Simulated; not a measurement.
# Zn4Th, a composed functional: a self-consistent calculation at fixed positions

Program: an electronic-structure code (development build), plane waves with its own PAW datasets. The cell matches entry 1527751 of the Crystallography Open Database, at 0.987 times its volume per atom.

## Input

Lengths are in Å, energies in eV and positions fractional. Keys for the starting density, mixing and convergence are left out.

```yaml
crystal:
  lattice:
    - [-2.12060405, 2.12060405, 5.17706152]
    - [2.12060405, -2.12060405, 5.17706152]
    - [2.12060405, 2.12060405, -5.17706152]
  atoms:
    - { symbol: Zn, position: [0.38, 0.38, 0.0] }
    - { symbol: Zn, position: [0.62, 0.62, 0.0] }
    - { symbol: Zn, position: [0.75, 0.25, 0.5] }
    - { symbol: Zn, position: [0.25, 0.75, 0.5] }
    - { symbol: Th, position: [0.0, 0.0, 0.0] }
kpoints:
  mp_grid: { grid: [5, 5, 6], shift: [0.0, 0.0, 0.0] }
magnetization:
  spin_polarized: false
scf:
  occupations: { method: methfessel_paxton, width: 0.0527 }
  lower_state_search: "off"
hamiltonian:
  pseudopotentials: { kind: paw }
  xc: { exchange: r2scan, correlation: pbe }
basis:
  ecutwfc: 500
```

## Result

- Free energy: -26544.2180 eV per cell, -5308.8436 eV per atom (its zero depends on the PAW datasets)
- Energy extrapolated to zero smearing: -26544.2178 eV per cell
- Valence electrons: 60
- k-points at the start of the run: 48
- Spin: not polarised

Electrons near each atom are the smooth valence density's integral over a sphere (radii in Å: Zn 1.40, Th 1.40). The spheres may overlap, only waves up to 11 Å⁻¹ are summed, and the values aren't ionic charges.

| Atom | Electrons |
|---|---|
| Zn 1 | 11.60 |
| Zn 2 | 11.60 |
| Zn 3 | 11.46 |
| Zn 4 | 11.46 |
| Th 5 | 8.36 |

Long-wave Fourier components of the smooth valence density, as its integral over the cell times exp(-iG·r), in electrons:

| h k l | d, Å | Re | Im |
|---|---|---|---|
| 1 1 -1 | 5.177 | -11.8 | 0.00 |
| 0 1 0 | 3.925 | -8.23 | 0.00 |
| 0 1 -1 | 3.925 | -8.22 | 0.00 |
| 1 0 0 | 3.925 | -8.23 | 0.00 |
| 1 0 -1 | 3.925 | -8.22 | 0.00 |
| 0 0 1 | 2.999 | 3.55 | 0.00 |
| 1 -1 0 | 2.999 | 3.55 | 0.00 |
| 1 2 -2 | 2.677 | 12.9 | 0.00 |
| 1 2 -1 | 2.677 | 12.9 | 0.00 |
| 2 1 -2 | 2.677 | 12.9 | 0.00 |
| 2 1 -1 | 2.677 | 12.9 | 0.00 |
| 0 2 -1 | 2.595 | 19.0 | 0.00 |
| 1 1 0 | 2.595 | 19.0 | 0.00 |
| 1 1 -2 | 2.595 | 19.0 | 0.00 |

This state isn't known to be the ground state.
